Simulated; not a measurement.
# B2V6As2, PBE: a self-consistent calculation at fixed positions

Program: an electronic-structure code (development build), plane waves with its own PAW datasets. The cell is a known structure type with other elements put in, at an estimated volume. It was generated, and needn't be a real material.

## Input

Lengths are in Å, energies in eV and positions fractional. Keys for the starting density, mixing and convergence are left out.

```yaml
crystal:
  lattice:
    - [3.107746, 0.0, 0.0]
    - [1.553873, -5.037171, 0.0]
    - [0.0, 0.0, -7.649147]
  atoms:
    - { symbol: B, position: [0.5, 0.0, 0.0] }
    - { symbol: B, position: [0.5, 0.0, 0.5] }
    - { symbol: V, position: [0.1283, 0.7434, 0.948] }
    - { symbol: V, position: [0.8717, 0.2566, 0.448] }
    - { symbol: V, position: [0.8717, 0.2566, 0.052] }
    - { symbol: V, position: [0.1283, 0.7434, 0.552] }
    - { symbol: As, position: [0.756, 0.488, 0.75] }
    - { symbol: As, position: [0.244, 0.512, 0.25] }
    - { symbol: V, position: [0.452, 0.096, 0.75] }
    - { symbol: V, position: [0.548, 0.904, 0.25] }
kpoints:
  mp_grid: { grid: [6, 4, 3], shift: [0.5, 0.5, 0.0] }
magnetization:
  spin_polarized: false
scf:
  occupations: { method: fermi_dirac }
  lower_state_search: "off"
hamiltonian:
  pseudopotentials: { kind: paw }
  xc: pbe
basis:
  ecutwfc: 420
```

## Result

- Free energy: -27502.7263 eV per cell, -2750.2726 eV per atom (its zero depends on the PAW datasets)
- Energy extrapolated to zero smearing: -27502.6156 eV per cell
- Valence electrons: 114
- k-points at the start of the run: 24
- Spin: not polarised

Electrons near each atom are the smooth valence density's integral over a sphere (radii in Å: B 1.15, V 1.40, As 1.40). The spheres may overlap, only waves up to 11 Å⁻¹ are summed, and the values aren't ionic charges.

| Atom | Electrons |
|---|---|
| B 1 | 3.61 |
| B 2 | 3.61 |
| V 3 | 12.68 |
| V 4 | 12.68 |
| V 5 | 12.68 |
| V 6 | 12.68 |
| As 7 | 14.60 |
| As 8 | 14.60 |
| V 9 | 12.76 |
| V 10 | 12.76 |

Long-wave Fourier components of the smooth valence density, as its integral over the cell times exp(-iG·r), in electrons:

| h k l | d, Å | Re | Im |
|---|---|---|---|
| 0 1 0 | 5.037 | -4.41 | 0.00 |
| 0 1 1 | 4.207 | 0.27 | 0.00 |
| 0 1 -1 | 4.207 | -0.27 | 0.00 |
| 0 0 2 | 3.825 | -7.57 | 0.00 |
| 0 1 2 | 3.046 | 8.34 | 0.00 |
| 0 1 -2 | 3.046 | 8.34 | 0.00 |
| 1 0 0 | 2.970 | 5.01 | 0.00 |
| 1 1 0 | 2.970 | 5.01 | 0.00 |
| 1 0 1 | 2.768 | -7.10 | 0.00 |
| 1 0 -1 | 2.768 | 7.10 | 0.00 |
| 1 1 1 | 2.768 | 7.10 | 0.00 |
| 1 1 -1 | 2.768 | -7.10 | 0.00 |
| 0 2 0 | 2.519 | -3.88 | 0.00 |
| 0 2 1 | 2.392 | 11.0 | 0.00 |

This state isn't known to be the ground state.
